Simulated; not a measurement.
# CoF2, PBE0: a self-consistent calculation at fixed positions

Program: an electronic-structure code (development build), plane waves with its own PAW datasets. The cell is a known structure type with other elements put in, then strained and with its atoms displaced. It was generated, and needn't be a real material.

## Input

Lengths are in Å, energies in eV and positions fractional. Keys for the starting density, mixing and convergence are left out.

```yaml
crystal:
  lattice:
    - [0.018015, 2.30632, 2.311308]
    - [2.297818, 0.015528, 2.313795]
    - [2.317198, 2.328187, -0.003852]
  atoms:
    - { symbol: Co, position: [0.003507, 0.002584, 0.991995], spin: 3.0 }
    - { symbol: F, position: [0.250051, 0.243982, 0.262969] }
    - { symbol: F, position: [0.742412, 0.750247, 0.7605] }
kpoints:
  mp_grid: { grid: [4, 4, 4], shift: [0, 0, 0] }
magnetization:
  spin_polarized: true
scf:
  occupations: { method: gaussian, width: 0.0203 }
hamiltonian:
  pseudopotentials: { kind: paw }
  xc: pbe0
basis:
  ecutwfc: 420
```

## Result

The hybrid ran on the mesh above. Its free energy and density were then corrected to a 7×7×7 mesh, by adding the change that a PBE run showed between the two meshes.

- Free energy: -6741.5552 eV per cell, -2247.1851 eV per atom (its zero depends on the PAW datasets)
- Valence electrons: 31
- k-points at the start of the run: 36
- Spin: collinear
- Total spin moment of the cell: about 3.0 μB

Electrons near each atom are the smooth valence density's integral over a sphere (radii in Å: Co 1.39, F 0.96). The spheres may overlap, only waves up to 11 Å⁻¹ are summed, and the values aren't ionic charges. The spin moments are the program's own, from other spheres that don't overlap.

| Atom | Electrons | Spin moment, μB |
|---|---|---|
| Co 1 | 17.13 | 2.62 |
| F 2 | 6.92 | 0.12 |
| F 3 | 6.92 | 0.12 |

Long-wave Fourier components of the smooth valence density, as the integral over the cell of the density times exp(-iG·r), in electrons:

| h k l | d, Å | Re | Im |
|---|---|---|---|
| 0 0 1 | 2.682 | 11.7 | 0.60 |
| 1 1 1 | 2.676 | 11.9 | 0.14 |
| 0 1 0 | 2.652 | 11.9 | -0.19 |
| 1 0 0 | 2.648 | 11.4 | -0.26 |
| 1 1 0 | 2.314 | 1.49 | -0.81 |
| 1 0 1 | 2.309 | 1.50 | 0.77 |
| 0 1 1 | 2.298 | 1.50 | 0.88 |
| 1 1 2 | 1.642 | 14.2 | -0.16 |
| 0 1 -1 | 1.637 | 14.1 | 0.04 |
| 2 1 1 | 1.633 | 14.1 | -0.13 |
| 1 0 -1 | 1.631 | 14.1 | 0.03 |
| 1 2 1 | 1.630 | 14.1 | -0.12 |
| 1 -1 0 | 1.616 | 13.9 | -0.01 |
| 1 0 2 | 1.400 | 6.74 | 0.49 |

This state isn't known to be the ground state. The atoms' spin moments are those before the correction to the finer mesh. A hybrid can settle in a wrong state on a partly filled d or f shell, so these values are doubtful.
